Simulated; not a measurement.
# Ge4Zr4S4, r2SCAN: a self-consistent calculation at fixed positions

Program: an electronic-structure code (development build), plane waves with its own PAW datasets. The cell is a slab in vacuum. It was generated, and needn't be a real material.

## Input

Lengths are in Å, energies in eV and positions fractional. Keys for the starting density, mixing and convergence are left out.

```yaml
crystal:
  lattice:
    - [7.838521, 0.0, 0.0]
    - [-0.225162, -3.796064, 0.0]
    - [0.0, 0.0, 15.695783]
  atoms:
    - { symbol: Ge, position: [0.018257, 0.045119, 0.053972] }
    - { symbol: Ge, position: [0.989956, 0.045222, 0.304481] }
    - { symbol: Ge, position: [0.989716, 0.482612, 0.194365] }
    - { symbol: Ge, position: [0.98999, 0.575198, 0.403321] }
    - { symbol: Zr, position: [0.269263, 0.484414, 0.065307] }
    - { symbol: Zr, position: [0.279891, 0.582108, 0.314735] }
    - { symbol: Zr, position: [0.725378, 0.995735, 0.179589] }
    - { symbol: Zr, position: [0.710925, 0.0203, 0.412923] }
    - { symbol: S, position: [0.651598, 0.564996, 0.055001] }
    - { symbol: S, position: [0.621445, 0.52703, 0.307484] }
    - { symbol: S, position: [0.390203, 0.073179, 0.178746] }
    - { symbol: S, position: [0.348706, 0.047931, 0.416882] }
kpoints:
  mp_grid: { grid: [3, 5, 1], shift: [0.5, 0.5, 0.0] }
magnetization:
  spin_polarized: false
scf:
  occupations: { method: fermi_dirac }
  lower_state_search: "off"
hamiltonian:
  pseudopotentials: { kind: paw }
  xc: r2scan
basis:
  ecutwfc: 500
```

## Result

- Free energy: -37622.3817 eV per cell, -3135.1985 eV per atom (its zero depends on the PAW datasets)
- Energy extrapolated to zero smearing: -37622.2946 eV per cell
- Valence electrons: 128
- k-points at the start of the run: 8
- Spin: not polarised

Electrons near each atom are the smooth valence density's integral over a sphere (radii in Å: Ge 1.40, Zr 1.40, S 1.32). The spheres may overlap, only waves up to 11 Å⁻¹ are summed, and the values aren't ionic charges.

| Atom | Electrons |
|---|---|
| Ge 1 | 12.88 |
| Ge 2 | 13.38 |
| Ge 3 | 13.12 |
| Ge 4 | 13.13 |
| Zr 5 | 9.89 |
| Zr 6 | 9.97 |
| Zr 7 | 9.89 |
| Zr 8 | 9.89 |
| S 9 | 5.22 |
| S 10 | 5.47 |
| S 11 | 5.38 |
| S 12 | 5.40 |

Long-wave Fourier components of the smooth valence density, as the integral over the cell of the density times exp(-iG·r), in electrons:

| h k l | d, Å | Re | Im |
|---|---|---|---|
| 0 0 1 | 15.696 | 3.82 | -85.7 |
| 0 0 2 | 7.848 | -7.87 | 5.62 |
| 1 0 0 | 7.825 | 30.8 | 1.12 |
| 1 0 1 | 7.003 | 4.21 | -27.4 |
| 1 0 -1 | 7.003 | -0.17 | 15.1 |
| 1 0 2 | 5.541 | -4.88 | -0.95 |
| 1 0 -2 | 5.541 | -1.85 | -5.61 |
| 0 0 3 | 5.232 | 14.6 | -27.7 |
| 1 0 3 | 4.349 | 5.88 | -15.5 |
| 1 0 -3 | 4.349 | 8.64 | -6.23 |
| 0 0 4 | 3.924 | -10.7 | -5.65 |
| 2 0 0 | 3.912 | 13.9 | 0.30 |
| 2 0 1 | 3.796 | 2.41 | -15.6 |
| 2 0 -1 | 3.796 | -2.22 | 5.98 |

This state isn't known to be the ground state.
